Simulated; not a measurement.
# Pr3MnN, r2SCAN: a self-consistent calculation at fixed positions

Program: an electronic-structure code (development build), plane waves with its own PAW datasets. The cell is a known structure type with other elements put in, at an estimated volume. It was generated, and needn't be a real material.

## Input

Lengths are in Å, energies in eV and positions fractional. Keys for the starting density, mixing and convergence are left out.

```yaml
crystal:
  lattice:
    - [4.899319, 0.0, 0.0]
    - [0.0, 4.899319, 0.0]
    - [0.0, 0.0, 4.899319]
  atoms:
    - { symbol: Pr, position: [0.5, 0.5, 0.0] }
    - { symbol: Pr, position: [0.0, 0.5, 0.5] }
    - { symbol: Pr, position: [0.5, 0.0, 0.5] }
    - { symbol: Mn, position: [0.0, 0.0, 0.0] }
    - { symbol: "N", position: [0.5, 0.5, 0.5] }
kpoints:
  mp_grid: { grid: [4, 4, 4], shift: [0.5, 0.5, 0.5] }
magnetization:
  spin_polarized: false
scf:
  occupations: { method: fermi_dirac, width: 0.0989 }
  lower_state_search: "off"
hamiltonian:
  pseudopotentials: { kind: paw }
  xc: r2scan
basis:
  ecutwfc: 500
```

## Result

- Free energy: -25131.8223 eV per cell, -5026.3645 eV per atom (its zero depends on the PAW datasets)
- Energy extrapolated to zero smearing: -25131.4348 eV per cell
- Valence electrons: 59
- k-points at the start of the run: 4
- Spin: not polarised

Electrons near each atom are the smooth valence density's integral over a sphere (radii in Å: Pr 1.40, Mn 1.40, N 1.02). The spheres may overlap, only waves up to 11 Å⁻¹ are summed, and the values aren't ionic charges.

| Atom | Electrons |
|---|---|
| Pr 1 | 10.47 |
| Pr 2 | 10.47 |
| Pr 3 | 10.47 |
| Mn 4 | 14.01 |
| N 5 | 4.91 |

Long-wave Fourier components of the smooth valence density, as its integral over the cell times exp(-iG·r), in electrons:

| h k l | d, Å | Re | Im |
|---|---|---|---|
| 0 0 1 | 4.899 | -0.55 | 0.00 |
| 0 1 0 | 4.899 | -0.55 | 0.00 |
| 1 0 0 | 4.899 | -0.55 | 0.00 |
| 0 1 1 | 3.464 | 8.44 | 0.00 |
| 0 1 -1 | 3.464 | 8.44 | 0.00 |
| 1 0 1 | 3.464 | 8.44 | 0.00 |
| 1 0 -1 | 3.464 | 8.44 | 0.00 |
| 1 1 0 | 3.464 | 8.44 | 0.00 |
| 1 -1 0 | 3.464 | 8.44 | 0.00 |
| 1 1 1 | 2.829 | 21.8 | 0.00 |
| 1 1 -1 | 2.829 | 21.8 | 0.00 |
| 1 -1 1 | 2.829 | 21.8 | 0.00 |
| 1 -1 -1 | 2.829 | 21.8 | 0.00 |
| 0 0 2 | 2.450 | 23.6 | 0.00 |

This state isn't known to be the ground state.
